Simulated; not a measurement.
# RbTlS2, PBE: a self-consistent calculation at fixed positions

Program: an electronic-structure code (development build), plane waves with its own PAW datasets. The cell is a known structure type with other elements put in, at an estimated volume. It was generated, and needn't be a real material.

## Input

Lengths are in Å, energies in eV and positions fractional. Keys for the starting density, mixing and convergence are left out.

```yaml
crystal:
  lattice:
    - [2.082301, 3.606647, 0.0]
    - [-2.082301, 3.606647, 0.0]
    - [-2.082301, 1.202212, 8.105785]
  atoms:
    - { symbol: Rb, position: [0.0, 0.0, 0.0] }
    - { symbol: Tl, position: [0.5, 0.0, 0.5] }
    - { symbol: S, position: [0.2336, 0.5328, 0.7008] }
    - { symbol: S, position: [0.7664, 0.4672, 0.2992] }
kpoints:
  mp_grid: { grid: [5, 5, 3], shift: [0.0, 0.5, 0.0] }
magnetization:
  spin_polarized: false
scf:
  occupations: { method: fermi_dirac }
  lower_state_search: "off"
hamiltonian:
  pseudopotentials: { kind: paw }
  xc: pbe
basis:
  ecutwfc: 420
```

## Result

- Free energy: -16517.5645 eV per cell, -4129.3911 eV per atom (its zero depends on the PAW datasets)
- Energy extrapolated to zero smearing: -16517.5623 eV per cell
- Valence electrons: 34
- k-points at the start of the run: 24
- Spin: not polarised

Electrons near each atom are the smooth valence density's integral over a sphere (radii in Å: Rb 1.40, Tl 1.40, S 1.32). The spheres may overlap, only waves up to 11 Å⁻¹ are summed, and the values aren't ionic charges.

| Atom | Electrons |
|---|---|
| Rb 1 | 7.46 |
| Tl 2 | 11.05 |
| S 3 | 5.13 |
| S 4 | 5.13 |

Long-wave Fourier components of the smooth valence density, as its integral over the cell times exp(-iG·r), in electrons:

| h k l | d, Å | Re | Im |
|---|---|---|---|
| 0 0 1 | 8.106 | -7.22 | 0.00 |
| 0 0 2 | 4.053 | 8.00 | 0.00 |
| 1 1 0 | 3.568 | -2.29 | 0.00 |
| 0 1 1 | 3.568 | -2.29 | 0.00 |
| 1 0 0 | 3.568 | -2.29 | 0.00 |
| 0 1 0 | 3.458 | 6.35 | 0.00 |
| 1 1 1 | 3.458 | 6.35 | 0.00 |
| 1 0 -1 | 3.458 | 6.35 | 0.00 |
| 1 1 -1 | 3.102 | 16.6 | 0.00 |
| 0 1 2 | 3.102 | 16.6 | 0.00 |
| 1 0 1 | 3.102 | 16.6 | 0.00 |
| 0 1 -1 | 2.897 | -0.25 | 0.00 |
| 1 1 2 | 2.897 | -0.25 | 0.00 |
| 1 0 -2 | 2.897 | -0.25 | 0.00 |

This state isn't known to be the ground state.
